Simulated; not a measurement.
# Dy4In2Ge4, PBE: a self-consistent calculation at fixed positions

Program: an electronic-structure code (development build), plane waves with its own PAW datasets. The cell is disordered. It was generated, and needn't be a real material.

## Input

Lengths are in Å, energies in eV and positions fractional. Keys for the starting density, mixing and convergence are left out.

```yaml
crystal:
  lattice:
    - [6.023877, 1.037489, 1.335911]
    - [-0.297561, 5.978248, 1.084682]
    - [0.108387, 0.292365, 6.679731]
  atoms:
    - { symbol: Dy, position: [0.885842, 0.436909, 0.21537] }
    - { symbol: Dy, position: [0.070761, 0.944408, 0.474524] }
    - { symbol: Dy, position: [0.849801, 0.465982, 0.720175] }
    - { symbol: Dy, position: [0.610331, 0.911715, 0.341776] }
    - { symbol: In, position: [0.468893, 0.358441, 0.091811] }
    - { symbol: In, position: [0.343948, 0.640139, 0.757731] }
    - { symbol: Ge, position: [0.139884, 0.104049, 0.909907] }
    - { symbol: Ge, position: [0.337733, 0.779509, 0.10382] }
    - { symbol: Ge, position: [0.298937, 0.358674, 0.487041] }
    - { symbol: Ge, position: [0.780645, 0.948296, 0.881748] }
kpoints:
  mp_grid: { grid: [3, 3, 3], shift: [0.0, 0.5, 0.5] }
magnetization:
  spin_polarized: false
scf:
  occupations: { method: fermi_dirac }
  lower_state_search: "off"
hamiltonian:
  pseudopotentials: { kind: paw }
  xc: pbe
basis:
  ecutwfc: 420
```

## Result

- Free energy: -70783.6308 eV per cell, -7078.3631 eV per atom (its zero depends on the PAW datasets)
- Energy extrapolated to zero smearing: -70782.1756 eV per cell
- Valence electrons: 162
- k-points at the start of the run: 14
- Spin: not polarised

Electrons near each atom are the smooth valence density's integral over a sphere (radii in Å: Dy 1.40, In 1.40, Ge 1.40). The spheres may overlap, only waves up to 11 Å⁻¹ are summed, and the values aren't ionic charges.

| Atom | Electrons |
|---|---|
| Dy 1 | 17.94 |
| Dy 2 | 18.01 |
| Dy 3 | 17.99 |
| Dy 4 | 17.99 |
| In 5 | 11.78 |
| In 6 | 11.68 |
| Ge 7 | 12.89 |
| Ge 8 | 13.09 |
| Ge 9 | 12.87 |
| Ge 10 | 12.82 |

Long-wave Fourier components of the smooth valence density, as its integral over the cell times exp(-iG·r), in electrons:

| h k l | d, Å | Re | Im |
|---|---|---|---|
| 0 0 1 | 6.378 | 0.96 | -5.66 |
| 1 0 0 | 6.045 | 8.61 | -2.20 |
| 0 1 0 | 5.899 | 0.35 | 3.63 |
| 1 0 1 | 4.934 | -6.46 | 18.4 |
| 0 1 1 | 4.815 | -2.40 | -8.09 |
| 1 1 0 | 4.469 | 2.38 | -16.3 |
| 1 1 1 | 4.320 | 9.56 | 3.03 |
| 1 -1 0 | 4.012 | 1.06 | 7.04 |
| 1 0 -1 | 3.989 | -9.86 | -10.9 |
| 0 1 -1 | 3.968 | -3.42 | 3.78 |
| 1 -1 1 | 3.410 | -6.90 | 16.0 |
| 1 -1 -1 | 3.382 | -8.62 | -9.81 |
| 1 1 -1 | 3.232 | 8.29 | -19.6 |
| 0 0 2 | 3.189 | -4.24 | 10.1 |

This state isn't known to be the ground state.
